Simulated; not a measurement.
# Al3Er2Si2, PBE: a self-consistent calculation at fixed positions

Program: an electronic-structure code (development build), plane waves with its own PAW datasets. The cell matches entry 1535325 of the Crystallography Open Database, at 1.000 times its volume per atom.

## Input

Lengths are in Å, energies in eV and positions fractional. Keys for the starting density, mixing and convergence are left out.

```yaml
crystal:
  lattice:
    - [5.02196592, 2.00057667, 0.0]
    - [5.02196592, -2.00057667, 0.0]
    - [1.2112156, 0.0, -6.42987432]
  atoms:
    - { symbol: Al, position: [0.3052, 0.3052, 0.8659] }
    - { symbol: Al, position: [0.6948, 0.6948, 0.1341] }
    - { symbol: Er, position: [0.61937, 0.61937, 0.67742], spin: 3.0 }
    - { symbol: Er, position: [0.38063, 0.38063, 0.32258], spin: -3.0 }
    - { symbol: Si, position: [0.0936, 0.0936, 0.3617] }
    - { symbol: Si, position: [0.9064, 0.9064, 0.6383] }
    - { symbol: Al, position: [0.0, 0.0, 0.0] }
kpoints:
  mp_grid: { grid: [5, 5, 3], shift: [0.5, 0.5, 0.0] }
magnetization:
  spin_polarized: true
scf:
  occupations: { method: fermi_dirac, width: 0.0508 }
hamiltonian:
  pseudopotentials: { kind: paw }
  xc: pbe
basis:
  ecutwfc: 420
```

## Result

- Free energy: -27061.9329 eV per cell, -3865.9904 eV per atom (its zero depends on the PAW datasets)
- Energy extrapolated to zero smearing: -27061.8885 eV per cell
- Valence electrons: 61
- k-points at the start of the run: 24
- Spin: collinear
- Total spin moment of the cell: about 0.0 μB

Electrons near each atom are the smooth valence density's integral over a sphere (radii in Å: Al 1.40, Er 1.40, Si 1.40). The spheres may overlap, only waves up to 11 Å⁻¹ are summed, and the values aren't ionic charges. The spin moments are the program's own, from other spheres that don't overlap.

| Atom | Electrons | Spin moment, μB |
|---|---|---|
| Al 1 | 2.15 | 0.00 |
| Al 2 | 2.15 | 0.00 |
| Er 3 | 20.07 | 2.64 |
| Er 4 | 20.07 | -2.64 |
| Si 5 | 3.58 | 0.00 |
| Si 6 | 3.58 | 0.00 |
| Al 7 | 2.10 | 0.00 |

Long-wave Fourier components of the smooth valence density, as its integral over the cell times exp(-iG·r), in electrons:

| h k l | d, Å | Re | Im |
|---|---|---|---|
| 0 0 1 | 6.430 | -16.3 | 0.00 |
| 1 1 0 | 4.935 | 3.65 | 0.00 |
| 1 1 1 | 4.320 | 24.8 | 0.00 |
| 0 1 0 | 3.708 | -20.6 | 0.00 |
| 1 0 0 | 3.708 | -20.6 | 0.00 |
| 1 1 -1 | 3.606 | -27.5 | 0.00 |
| 0 1 1 | 3.313 | -10.2 | 0.00 |
| 1 0 1 | 3.313 | -10.2 | 0.00 |
| 0 0 2 | 3.215 | -18.4 | 0.00 |
| 0 1 -1 | 3.120 | 26.9 | 0.00 |
| 1 0 -1 | 3.120 | 26.9 | 0.00 |
| 1 1 2 | 2.956 | -22.0 | 0.00 |
| 1 2 0 | 2.541 | 16.2 | 0.00 |
| 2 1 0 | 2.541 | 16.2 | 0.00 |

This state isn't known to be the ground state. An open f shell has many self-consistent states, and a run often ends in a higher one.
